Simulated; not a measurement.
# Sr4Zn4As6, PBE: a self-consistent calculation at fixed positions

Program: an electronic-structure code (development build), plane waves with its own PAW datasets. The cell is strained, with displaced atoms. It was generated, and needn't be a real material.

## Input

Lengths are in Å, energies in eV and positions fractional. Keys for the starting density, mixing and convergence are left out.

```yaml
crystal:
  lattice:
    - [-0.053069, 4.434362, 0.04361]
    - [8.135753, -2.317798, -0.058027]
    - [-1.017235, 2.131695, -9.552383]
  atoms:
    - { symbol: Sr, position: [0.280846, 0.855305, 0.332857] }
    - { symbol: Sr, position: [0.708177, 0.143612, 0.663317] }
    - { symbol: Sr, position: [0.416422, 0.722118, 0.949983] }
    - { symbol: Sr, position: [0.595807, 0.252756, 0.055132] }
    - { symbol: Zn, position: [0.023862, 0.765196, 0.695956] }
    - { symbol: Zn, position: [0.972595, 0.263659, 0.305081] }
    - { symbol: Zn, position: [0.372452, 0.449334, 0.633341] }
    - { symbol: Zn, position: [0.602153, 0.503219, 0.343229] }
    - { symbol: As, position: [0.108278, 0.026682, 0.859052] }
    - { symbol: As, position: [0.942748, 0.983739, 0.128761] }
    - { symbol: As, position: [0.14415, 0.518515, 0.198515] }
    - { symbol: As, position: [0.845174, 0.484266, 0.820076] }
    - { symbol: As, position: [0.378653, 0.224937, 0.465839] }
    - { symbol: As, position: [0.605725, 0.76875, 0.542765] }
kpoints:
  mp_grid: { grid: [4, 3, 2], shift: [0.0, 0.5, 0.0] }
magnetization:
  spin_polarized: false
scf:
  occupations: { method: fermi_dirac }
  lower_state_search: "off"
hamiltonian:
  pseudopotentials: { kind: paw }
  xc: pbe
basis:
  ecutwfc: 420
```

## Result

- Free energy: -56599.7229 eV per cell, -4042.8373 eV per atom (its zero depends on the PAW datasets)
- Energy extrapolated to zero smearing: -56599.7069 eV per cell
- Valence electrons: 178
- k-points at the start of the run: 14
- Spin: not polarised

Electrons near each atom are the smooth valence density's integral over a sphere (radii in Å: Sr 1.40, Zn 1.40, As 1.40). The spheres may overlap, only waves up to 11 Å⁻¹ are summed, and the values aren't ionic charges.

| Atom | Electrons |
|---|---|
| Sr 1 | 8.10 |
| Sr 2 | 8.12 |
| Sr 3 | 8.04 |
| Sr 4 | 8.07 |
| Zn 5 | 11.18 |
| Zn 6 | 11.22 |
| Zn 7 | 11.18 |
| Zn 8 | 11.17 |
| As 9 | 14.07 |
| As 10 | 14.02 |
| As 11 | 14.22 |
| As 12 | 14.08 |
| As 13 | 14.21 |
| As 14 | 14.07 |

Long-wave Fourier components of the smooth valence density, as its integral over the cell times exp(-iG·r), in electrons:

| h k l | d, Å | Re | Im |
|---|---|---|---|
| 0 0 1 | 9.577 | -12.0 | -0.48 |
| 0 1 0 | 8.068 | -9.11 | -3.98 |
| 0 1 -1 | 6.495 | 23.5 | -2.12 |
| 0 1 1 | 5.890 | -2.34 | 5.65 |
| 0 0 2 | 4.789 | -15.6 | -0.46 |
| 0 1 -2 | 4.309 | 8.69 | 3.56 |
| 1 -1 1 | 4.205 | 7.43 | 0.91 |
| 1 -1 0 | 4.192 | 15.3 | -4.30 |
| 1 0 0 | 4.185 | 7.77 | -4.35 |
| 1 0 1 | 4.106 | 22.0 | 0.73 |
| 0 2 0 | 4.034 | 6.78 | 4.07 |
| 0 1 2 | 3.950 | 25.6 | -4.25 |
| 0 2 -1 | 3.856 | 27.1 | -3.44 |
| 1 0 -1 | 3.611 | 36.1 | 2.99 |

This state isn't known to be the ground state.
